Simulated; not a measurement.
# Mn2Al2F10, a composed functional: a self-consistent calculation at fixed positions

Program: an electronic-structure code (development build), plane waves with its own PAW datasets. The cell matches entry 1000348 of the Crystallography Open Database, at 1.037 times its volume per atom.

## Input

Lengths are in Å, energies in eV and positions fractional. Keys for the starting density, mixing and convergence are left out.

```yaml
crystal:
  lattice:
    - [1.8134944, 4.986515, 0.0]
    - [1.8134944, -4.986515, 0.0]
    - [0.0, 0.0, -9.65220084]
  atoms:
    - { symbol: Mn, position: [0.5, 0.5, 0.0] }
    - { symbol: Mn, position: [0.5, 0.5, 0.5] }
    - { symbol: Al, position: [0.2059, 0.7941, 0.75] }
    - { symbol: Al, position: [0.7941, 0.2059, 0.25] }
    - { symbol: F, position: [0.3296, 0.6704, 0.8824] }
    - { symbol: F, position: [0.6704, 0.3296, 0.3824] }
    - { symbol: F, position: [0.6704, 0.3296, 0.1176] }
    - { symbol: F, position: [0.3296, 0.6704, 0.6176] }
    - { symbol: F, position: [0.0731, 0.9269, 0.8844] }
    - { symbol: F, position: [0.9269, 0.0731, 0.3844] }
    - { symbol: F, position: [0.9269, 0.0731, 0.1156] }
    - { symbol: F, position: [0.0731, 0.9269, 0.6156] }
    - { symbol: F, position: [0.6923, 0.3077, 0.75] }
    - { symbol: F, position: [0.3077, 0.6923, 0.25] }
kpoints:
  mp_grid: { grid: [5, 5, 2], shift: [0.0, 0.0, 0.0] }
magnetization:
  spin_polarized: false
scf:
  occupations: { method: cold, width: 0.2132 }
  lower_state_search: "off"
hamiltonian:
  pseudopotentials: { kind: paw }
  xc: { exchange: pbe, correlation: none }
basis:
  ecutwfc: 420
```

## Result

- Free energy: -16791.3879 eV per cell, -1199.3848 eV per atom (its zero depends on the PAW datasets)
- Energy extrapolated to zero smearing: -16791.3700 eV per cell
- Valence electrons: 106
- k-points at the start of the run: 18
- Spin: not polarised

Electrons near each atom are the smooth valence density's integral over a sphere (radii in Å: Mn 1.40, Al 1.40, F 0.96). The spheres may overlap, only waves up to 11 Å⁻¹ are summed, and the values aren't ionic charges.

| Atom | Electrons |
|---|---|
| Mn 1 | 13.99 |
| Mn 2 | 13.99 |
| Al 3 | 4.47 |
| Al 4 | 4.47 |
| F 5 | 6.76 |
| F 6 | 6.76 |
| F 7 | 6.76 |
| F 8 | 6.76 |
| F 9 | 6.73 |
| F 10 | 6.73 |
| F 11 | 6.73 |
| F 12 | 6.73 |
| F 13 | 6.82 |
| F 14 | 6.82 |

Long-wave Fourier components of the smooth valence density, as its integral over the cell times exp(-iG·r), in electrons:

| h k l | d, Å | Re | Im |
|---|---|---|---|
| 1 -1 0 | 4.987 | 14.9 | 0.00 |
| 0 0 2 | 4.826 | 15.0 | 0.00 |
| 1 -1 1 | 4.430 | 8.42 | 0.00 |
| 1 -1 -1 | 4.430 | -8.42 | 0.00 |
| 1 -1 2 | 3.468 | 32.3 | 0.00 |
| 1 -1 -2 | 3.468 | 32.3 | 0.00 |
| 0 1 0 | 3.409 | -16.1 | 0.00 |
| 1 0 0 | 3.409 | -16.1 | 0.00 |
| 0 1 1 | 3.214 | -10.4 | 0.00 |
| 0 1 -1 | 3.214 | 10.4 | 0.00 |
| 1 0 1 | 3.214 | 10.4 | 0.00 |
| 1 0 -1 | 3.214 | -10.4 | 0.00 |
| 0 1 2 | 2.784 | -14.8 | 0.00 |
| 0 1 -2 | 2.784 | -14.8 | 0.00 |

This state isn't known to be the ground state.
